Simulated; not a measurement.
# GdBi2O3I, r2SCAN: a self-consistent calculation at fixed positions

Program: an electronic-structure code (development build), plane waves with its own PAW datasets. The cell is a crystal's, with a point defect. It was generated, and needn't be a real material.

## Input

Lengths are in Å, energies in eV and positions fractional. Keys for the starting density, mixing and convergence are left out.

```yaml
crystal:
  lattice:
    - [4.017271, 0.024018, -0.024814]
    - [0.024018, 3.987449, -0.077522]
    - [-0.060542, -0.189139, 9.813228]
  atoms:
    - { symbol: Gd, position: [0.02773, 0.986814, 0.008486] }
    - { symbol: Bi, position: [0.524602, 0.477435, 0.733291] }
    - { symbol: Bi, position: [0.495172, 0.474789, 0.254406] }
    - { symbol: O, position: [0.495494, 0.970401, 0.854661] }
    - { symbol: O, position: [0.988523, 0.51715, 0.854072] }
    - { symbol: O, position: [0.015599, 0.494942, 0.148769] }
    - { symbol: I, position: [0.005903, 0.021739, 0.497983] }
kpoints:
  mp_grid: { grid: [5, 5, 2], shift: [0.5, 0.5, 0.0] }
magnetization:
  spin_polarized: false
scf:
  occupations: { method: fermi_dirac }
  lower_state_search: standard
hamiltonian:
  pseudopotentials: { kind: paw }
  xc: r2scan
basis:
  ecutwfc: 500
```

## Result

- Free energy: -43397.6451 eV per cell, -6199.6636 eV per atom (its zero depends on the PAW datasets)
- Energy extrapolated to zero smearing: -43397.5380 eV per cell
- Valence electrons: 83
- k-points at the start of the run: 26
- Spin: not polarised

Electrons near each atom are the smooth valence density's integral over a sphere (radii in Å: Gd 1.40, Bi 1.40, O 0.95, I 1.40). The spheres may overlap, only waves up to 11 Å⁻¹ are summed, and the values aren't ionic charges.

| Atom | Electrons |
|---|---|
| Gd 1 | 15.75 |
| Bi 2 | 12.59 |
| Bi 3 | 12.68 |
| O 4 | 5.64 |
| O 5 | 5.65 |
| O 6 | 5.68 |
| I 7 | 15.11 |

Long-wave Fourier components of the smooth valence density, as its integral over the cell times exp(-iG·r), in electrons:

| h k l | d, Å | Re | Im |
|---|---|---|---|
| 0 0 1 | 9.807 | 9.54 | 3.43 |
| 0 0 2 | 4.904 | 1.04 | 2.59 |
| 1 0 0 | 4.017 | 10.4 | -1.75 |
| 0 1 0 | 3.985 | 0.25 | -2.26 |
| 0 1 -1 | 3.743 | 0.14 | 0.44 |
| 1 0 -1 | 3.733 | 6.92 | 2.51 |
| 1 0 1 | 3.702 | 2.14 | -6.47 |
| 0 1 1 | 3.643 | -2.67 | 6.75 |
| 0 0 3 | 3.269 | -9.73 | 0.42 |
| 0 1 -2 | 3.153 | 40.3 | -3.23 |
| 1 0 -2 | 3.126 | 36.5 | 0.88 |
| 1 0 2 | 3.089 | 35.0 | -7.13 |
| 0 1 2 | 3.036 | 35.9 | 6.20 |
| 1 1 0 | 2.846 | 21.1 | -1.76 |

This state isn't known to be the ground state.
